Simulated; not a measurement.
# Br4, Hartree-Fock: a self-consistent calculation at fixed positions

Program: an electronic-structure code (development build), plane waves with its own PAW datasets. The cell is strained, with displaced atoms. It was generated, and needn't be a real material.

## Input

Lengths are in Å, energies in eV and positions fractional. Keys for the starting density, mixing and convergence are left out.

```yaml
crystal:
  lattice:
    - [3.08504, 2.17466, -0.016305]
    - [3.262815, -2.435971, 0.02474]
    - [-0.011166, 0.079868, -8.722392]
  atoms:
    - { symbol: Br, position: [0.109796, 0.844432, 0.872559] }
    - { symbol: Br, position: [0.389596, 0.645297, 0.372349] }
    - { symbol: Br, position: [0.865494, 0.095783, 0.098531] }
    - { symbol: Br, position: [0.663564, 0.369642, 0.614543] }
kpoints:
  mp_grid: { grid: [3, 3, 1], shift: [0, 0, 0] }
magnetization:
  spin_polarized: false
scf:
  occupations: { method: cold, width: 0.04 }
hamiltonian:
  pseudopotentials: { kind: paw }
  xc: hf
basis:
  ecutwfc: 420
```

## Result

The hybrid ran on the mesh above. Its free energy and density were then corrected to a 5×5×2 mesh, by adding the change that a PBE run showed between the two meshes.

- Free energy: -10973.8609 eV per cell, -2743.4652 eV per atom (its zero depends on the PAW datasets)
- Valence electrons: 28
- k-points at the start of the run: 5
- Spin: not polarised

Electrons near each atom are the smooth valence density's integral over a sphere (radii in Å: Br 1.40). The spheres may overlap, only waves up to 11 Å⁻¹ are summed, and the values aren't ionic charges.

| Atom | Electrons |
|---|---|
| Br 1 | 6.08 |
| Br 2 | 5.90 |
| Br 3 | 6.08 |
| Br 4 | 5.91 |

Long-wave Fourier components of the smooth valence density, as its integral over the cell times exp(-iG·r), in electrons:

| h k l | d, Å | Re | Im |
|---|---|---|---|
| 0 0 1 | 8.721 | 0.38 | 0.48 |
| 0 0 2 | 4.361 | 1.87 | 0.29 |
| 0 1 0 | 3.870 | 0.36 | 1.29 |
| 1 0 0 | 3.588 | 0.54 | 1.19 |
| 0 1 -1 | 3.559 | 6.66 | 0.71 |
| 0 1 1 | 3.517 | 7.42 | 0.12 |
| 1 0 1 | 3.333 | 6.04 | 1.11 |
| 1 0 -1 | 3.303 | 6.79 | -1.30 |
| 1 1 0 | 3.167 | 11.3 | 0.30 |
| 1 1 -1 | 2.978 | 0.36 | 1.67 |
| 1 1 1 | 2.975 | -0.07 | 2.04 |
| 0 1 -2 | 2.918 | 8.22 | -0.51 |
| 0 0 3 | 2.907 | 0.71 | -0.36 |
| 0 1 2 | 2.872 | -6.96 | -1.33 |

A later search on this cell and these settings reached a state 29 meV per atom lower, so the state above isn't the ground state.
